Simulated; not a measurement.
# Au2Sn8, a composed functional: a self-consistent calculation at fixed positions

Program: an electronic-structure code (development build), plane waves with its own PAW datasets. The cell is a crystal's, with a point defect. It was generated, and needn't be a real material.

## Input

Lengths are in Å, energies in eV and positions fractional. Keys for the starting density, mixing and convergence are left out.

```yaml
crystal:
  lattice:
    - [-6.466417, 0.176771, 0.01654]
    - [0.176874, -6.419996, -0.074724]
    - [-0.103303, 3.27712, 5.716123]
  atoms:
    - { symbol: Au, position: [0.833317, 0.787282, 0.226117] }
    - { symbol: Sn, position: [0.185991, 0.473854, 0.236643] }
    - { symbol: Sn, position: [0.68988, 0.24995, 0.207336] }
    - { symbol: Sn, position: [0.314374, 0.935159, 0.251761] }
    - { symbol: Au, position: [0.973233, 0.027889, 0.989779] }
    - { symbol: Sn, position: [0.480657, 0.543329, 0.008198] }
    - { symbol: Sn, position: [0.669752, 0.661259, 0.720976] }
    - { symbol: Sn, position: [0.366312, 0.00267, 0.723622] }
    - { symbol: Sn, position: [0.795546, 0.198064, 0.72904] }
    - { symbol: Sn, position: [0.170421, 0.503116, 0.70982] }
kpoints:
  mp_grid: { grid: [3, 3, 3], shift: [0.0, 0.0, 0.0] }
magnetization:
  spin_polarized: false
scf:
  occupations: { method: fermi_dirac, width: 0.0332 }
  lower_state_search: "off"
hamiltonian:
  pseudopotentials: { kind: paw }
  xc: { exchange: { rpw86: 0.27, slater: 0.73 }, correlation: vwn5 }
basis:
  ecutwfc: 420
```

## Result

- Free energy: -73556.3418 eV per cell, -7355.6342 eV per atom (its zero depends on the PAW datasets)
- Energy extrapolated to zero smearing: -73556.3321 eV per cell
- Valence electrons: 150
- k-points at the start of the run: 14
- Spin: not polarised

Electrons near each atom are the smooth valence density's integral over a sphere (radii in Å: Au 1.40, Sn 1.40). The spheres may overlap, only waves up to 11 Å⁻¹ are summed, and the values aren't ionic charges.

| Atom | Electrons |
|---|---|
| Au 1 | 17.84 |
| Sn 2 | 12.38 |
| Sn 3 | 12.46 |
| Sn 4 | 12.41 |
| Au 5 | 18.13 |
| Sn 6 | 12.82 |
| Sn 7 | 12.36 |
| Sn 8 | 12.29 |
| Sn 9 | 12.30 |
| Sn 10 | 12.27 |

Long-wave Fourier components of the smooth valence density, as its integral over the cell times exp(-iG·r), in electrons:

| h k l | d, Å | Re | Im |
|---|---|---|---|
| 1 0 0 | 6.459 | 3.91 | 7.60 |
| 0 0 1 | 5.678 | 25.9 | -4.50 |
| 0 1 -1 | 5.639 | -2.84 | 2.53 |
| 0 1 0 | 5.528 | 5.45 | 6.19 |
| 1 -1 1 | 4.358 | 13.2 | 2.33 |
| 1 -1 0 | 4.297 | 8.07 | 10.5 |
| 1 0 1 | 4.273 | 5.46 | -0.61 |
| 1 0 -1 | 4.255 | 4.76 | 11.7 |
| 1 1 -1 | 4.146 | 8.16 | 1.25 |
| 1 1 0 | 4.109 | 11.6 | 3.61 |
| 0 1 -2 | 3.293 | 2.66 | -10.6 |
| 2 0 0 | 3.229 | -21.8 | 9.81 |
| 0 1 1 | 3.227 | 11.5 | -3.44 |
| 0 2 -1 | 3.206 | -14.4 | -17.4 |

This state isn't known to be the ground state.
